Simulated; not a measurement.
# RbIO3La2Fe2Ge6, a composed functional: a self-consistent calculation at fixed positions

Program: an electronic-structure code (development build), plane waves with its own PAW datasets. The cell is a stack of two films. It was generated, and needn't be a real material.

## Input

Lengths are in Å, energies in eV and positions fractional. Keys for the starting density, mixing and convergence are left out.

```yaml
crystal:
  lattice:
    - [4.465337, 0.097591, 0.032254]
    - [-0.097591, -4.568991, 0.02708]
    - [0.105562, -0.088627, 15.094989]
  atoms:
    - { symbol: Rb, position: [0.434214, 0.694276, 0.091953] }
    - { symbol: I, position: [0.989598, 0.194676, 0.234323] }
    - { symbol: O, position: [0.012015, 0.195204, 0.072523] }
    - { symbol: O, position: [0.026709, 0.680558, 0.247788] }
    - { symbol: O, position: [0.487524, 0.212749, 0.23584] }
    - { symbol: La, position: [0.450825, 0.749844, 0.567442] }
    - { symbol: La, position: [0.927447, 0.288547, 0.875879] }
    - { symbol: Fe, position: [0.938978, 0.249027, 0.458022] }
    - { symbol: Fe, position: [0.443835, 0.690964, 0.776235] }
    - { symbol: Ge, position: [0.963735, 0.201464, 0.587744] }
    - { symbol: Ge, position: [0.492784, 0.769876, 0.920791] }
    - { symbol: Ge, position: [0.407016, 0.221186, 0.377668] }
    - { symbol: Ge, position: [0.993687, 0.680801, 0.72771] }
    - { symbol: Ge, position: [0.955954, 0.725555, 0.381842] }
    - { symbol: Ge, position: [0.441786, 0.223465, 0.716908] }
kpoints:
  mp_grid: { grid: [4, 4, 2], shift: [0.0, 0.0, 0.5] }
magnetization:
  spin_polarized: false
scf:
  occupations: { method: methfessel_paxton, width: 0.043 }
  lower_state_search: "off"
hamiltonian:
  pseudopotentials: { kind: paw }
  xc: { exchange: { rpbe: 0.9, rpw86: 0.1 }, correlation: vwn5 }
basis:
  ecutwfc: 420
```

## Result

- Free energy: -60360.2175 eV per cell, -4024.0145 eV per atom (its zero depends on the PAW datasets)
- Energy extrapolated to zero smearing: -60360.2175 eV per cell
- Valence electrons: 182
- k-points at the start of the run: 16
- Spin: not polarised

Electrons near each atom are the smooth valence density's integral over a sphere (radii in Å: Rb 1.40, I 1.40, O 0.95, La 1.40, Fe 1.40, Ge 1.40). The spheres may overlap, only waves up to 11 Å⁻¹ are summed, and the values aren't ionic charges.

| Atom | Electrons |
|---|---|
| Rb 1 | 7.57 |
| I 2 | 14.97 |
| O 3 | 5.43 |
| O 4 | 5.59 |
| O 5 | 5.59 |
| La 6 | 8.28 |
| La 7 | 8.24 |
| Fe 8 | 16.19 |
| Fe 9 | 16.25 |
| Ge 10 | 13.47 |
| Ge 11 | 13.08 |
| Ge 12 | 12.80 |
| Ge 13 | 13.21 |
| Ge 14 | 12.85 |
| Ge 15 | 13.02 |

Long-wave Fourier components of the smooth valence density, as its integral over the cell times exp(-iG·r), in electrons:

| h k l | d, Å | Re | Im |
|---|---|---|---|
| 0 0 1 | 15.093 | -24.2 | 9.41 |
| 0 0 2 | 7.546 | -24.7 | 15.1 |
| 0 0 3 | 5.031 | -0.41 | -13.6 |
| 0 1 0 | 4.566 | -1.07 | -13.0 |
| 1 0 0 | 4.462 | 14.0 | -6.81 |
| 0 1 1 | 4.385 | -28.1 | 13.8 |
| 0 1 -1 | 4.355 | 21.7 | 33.2 |
| 1 0 1 | 4.296 | -20.7 | -29.6 |
| 1 0 -1 | 4.262 | -26.7 | 21.8 |
| 0 1 2 | 3.928 | -2.80 | -11.1 |
| 0 1 -2 | 3.885 | 16.7 | -2.17 |
| 1 0 2 | 3.866 | 3.40 | 4.78 |
| 1 0 -2 | 3.816 | 9.19 | 16.9 |
| 0 0 4 | 3.773 | 10.1 | 13.0 |

This state isn't known to be the ground state.
